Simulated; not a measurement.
# W2Zn2Te8, r2SCAN: a self-consistent calculation at fixed positions

Program: an electronic-structure code (development build), plane waves with its own PAW datasets. The cell is a known structure type with other elements put in, then strained and with its atoms displaced. It was generated, and needn't be a real material.

## Input

Lengths are in Å, energies in eV and positions fractional. Keys for the starting density, mixing and convergence are left out.

```yaml
crystal:
  lattice:
    - [6.281261, 0.079202, -0.000429]
    - [0.096576, 7.611801, -0.196198]
    - [-0.07129, -0.169939, 6.54281]
  atoms:
    - { symbol: W, position: [0.984377, 0.190335, 0.248804] }
    - { symbol: W, position: [0.979976, 0.803136, 0.767825] }
    - { symbol: Zn, position: [0.47835, 0.684313, 0.231868] }
    - { symbol: Zn, position: [0.469934, 0.320361, 0.748441] }
    - { symbol: Te, position: [0.224739, 0.102477, 0.922852] }
    - { symbol: Te, position: [0.767426, 0.105649, 0.54093] }
    - { symbol: Te, position: [0.76915, 0.885084, 0.079065] }
    - { symbol: Te, position: [0.211909, 0.921598, 0.462928] }
    - { symbol: Te, position: [0.282486, 0.384433, 0.397084] }
    - { symbol: Te, position: [0.762127, 0.392387, 0.099704] }
    - { symbol: Te, position: [0.733251, 0.620222, 0.605266] }
    - { symbol: Te, position: [0.260082, 0.614256, 0.912806] }
kpoints:
  mp_grid: { grid: [3, 3, 3], shift: [0.5, 0.5, 0.0] }
magnetization:
  spin_polarized: false
scf:
  occupations: { method: fermi_dirac }
  lower_state_search: "off"
hamiltonian:
  pseudopotentials: { kind: paw }
  xc: r2scan
basis:
  ecutwfc: 500
```

## Result

- Free energy: -83400.9695 eV per cell, -6950.0808 eV per atom (its zero depends on the PAW datasets)
- Energy extrapolated to zero smearing: -83400.8785 eV per cell
- Valence electrons: 180
- k-points at the start of the run: 14
- Spin: not polarised

Electrons near each atom are the smooth valence density's integral over a sphere (radii in Å: W 1.40, Zn 1.40, Te 1.40). The spheres may overlap, only waves up to 11 Å⁻¹ are summed, and the values aren't ionic charges.

| Atom | Electrons |
|---|---|
| W 1 | 12.82 |
| W 2 | 12.82 |
| Zn 3 | 11.24 |
| Zn 4 | 11.24 |
| Te 5 | 14.22 |
| Te 6 | 14.24 |
| Te 7 | 14.29 |
| Te 8 | 14.17 |
| Te 9 | 14.23 |
| Te 10 | 14.35 |
| Te 11 | 14.33 |
| Te 12 | 14.33 |

Long-wave Fourier components of the smooth valence density, as its integral over the cell times exp(-iG·r), in electrons:

| h k l | d, Å | Re | Im |
|---|---|---|---|
| 0 1 0 | 7.602 | 2.47 | -0.13 |
| 0 0 1 | 6.536 | 1.17 | -0.58 |
| 1 0 0 | 6.279 | 6.82 | -0.35 |
| 0 1 -1 | 5.088 | 5.86 | 4.94 |
| 1 1 0 | 4.901 | 21.3 | 0.46 |
| 0 1 1 | 4.835 | -14.4 | 5.42 |
| 1 -1 0 | 4.784 | 28.4 | 0.57 |
| 1 0 -1 | 4.551 | -2.49 | -0.33 |
| 1 0 1 | 4.506 | 6.81 | -1.21 |
| 1 1 -1 | 4.001 | 25.4 | 2.75 |
| 1 -1 1 | 3.907 | 33.2 | 6.99 |
| 1 1 1 | 3.846 | -30.1 | -6.29 |
| 1 -1 -1 | 3.815 | -37.2 | -1.62 |
| 0 2 0 | 3.801 | -7.03 | -1.61 |

This state isn't known to be the ground state.
